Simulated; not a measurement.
# V2H4, a composed functional: a self-consistent calculation at fixed positions

Program: an electronic-structure code (development build), plane waves with its own PAW datasets. The cell is strained, with displaced atoms. It was generated, and needn't be a real material.

## Input

Lengths are in Å, energies in eV and positions fractional. Keys for the starting density, mixing and convergence are left out.

```yaml
crystal:
  lattice:
    - [-2.258045, 4.328151, 2.155873]
    - [2.208874, -0.018762, 2.144226]
    - [2.216582, 2.156579, -0.02647]
  atoms:
    - { symbol: V, position: [0.975166, 0.979314, 0.026986] }
    - { symbol: V, position: [0.511504, 0.519998, 0.994881] }
    - { symbol: H, position: [0.12128, 0.328702, 0.265401] }
    - { symbol: H, position: [0.650349, 0.891351, 0.249481] }
    - { symbol: H, position: [0.389179, 0.083771, 0.777905] }
    - { symbol: H, position: [0.860346, 0.626664, 0.754856] }
kpoints:
  mp_grid: { grid: [4, 7, 7], shift: [0.5, 0.5, 0.5] }
magnetization:
  spin_polarized: false
scf:
  occupations: { method: fermi_dirac }
  lower_state_search: "off"
hamiltonian:
  pseudopotentials: { kind: paw }
  xc: { exchange: rpw86, correlation: pbe }
basis:
  ecutwfc: 420
```

## Result

- Free energy: -5933.9073 eV per cell, -988.9845 eV per atom (its zero depends on the PAW datasets)
- Energy extrapolated to zero smearing: -5933.8482 eV per cell
- Valence electrons: 30
- k-points at the start of the run: 98
- Spin: not polarised

Electrons near each atom are the smooth valence density's integral over a sphere (radii in Å: V 1.40, H 0.66). The spheres may overlap, only waves up to 11 Å⁻¹ are summed, and the values aren't ionic charges.

| Atom | Electrons |
|---|---|
| V 1 | 12.41 |
| V 2 | 12.37 |
| H 3 | 0.72 |
| H 4 | 0.78 |
| H 5 | 0.74 |
| H 6 | 0.77 |

Long-wave Fourier components of the smooth valence density, as its integral over the cell times exp(-iG·r), in electrons:

| h k l | d, Å | Re | Im |
|---|---|---|---|
| 1 0 0 | 5.062 | -0.10 | 2.73 |
| 0 1 1 | 2.650 | -0.15 | 0.31 |
| 1 0 1 | 2.622 | -0.12 | 0.04 |
| 0 1 0 | 2.611 | 0.30 | 1.92 |
| 0 0 1 | 2.534 | 14.5 | -1.00 |
| 2 0 0 | 2.531 | 13.9 | 1.20 |
| 1 -1 0 | 2.523 | 14.5 | 0.61 |
| 1 1 1 | 2.494 | 14.2 | -0.39 |
| 1 -1 -1 | 2.225 | 10.6 | 1.55 |
| 2 0 1 | 2.165 | 10.4 | 0.49 |
| 1 1 0 | 2.160 | 10.1 | 0.37 |
| 1 0 -1 | 2.025 | -0.37 | 2.60 |
| 2 -1 0 | 2.018 | 0.17 | 1.38 |
| 2 1 1 | 1.972 | -0.18 | 3.16 |

This state isn't known to be the ground state.
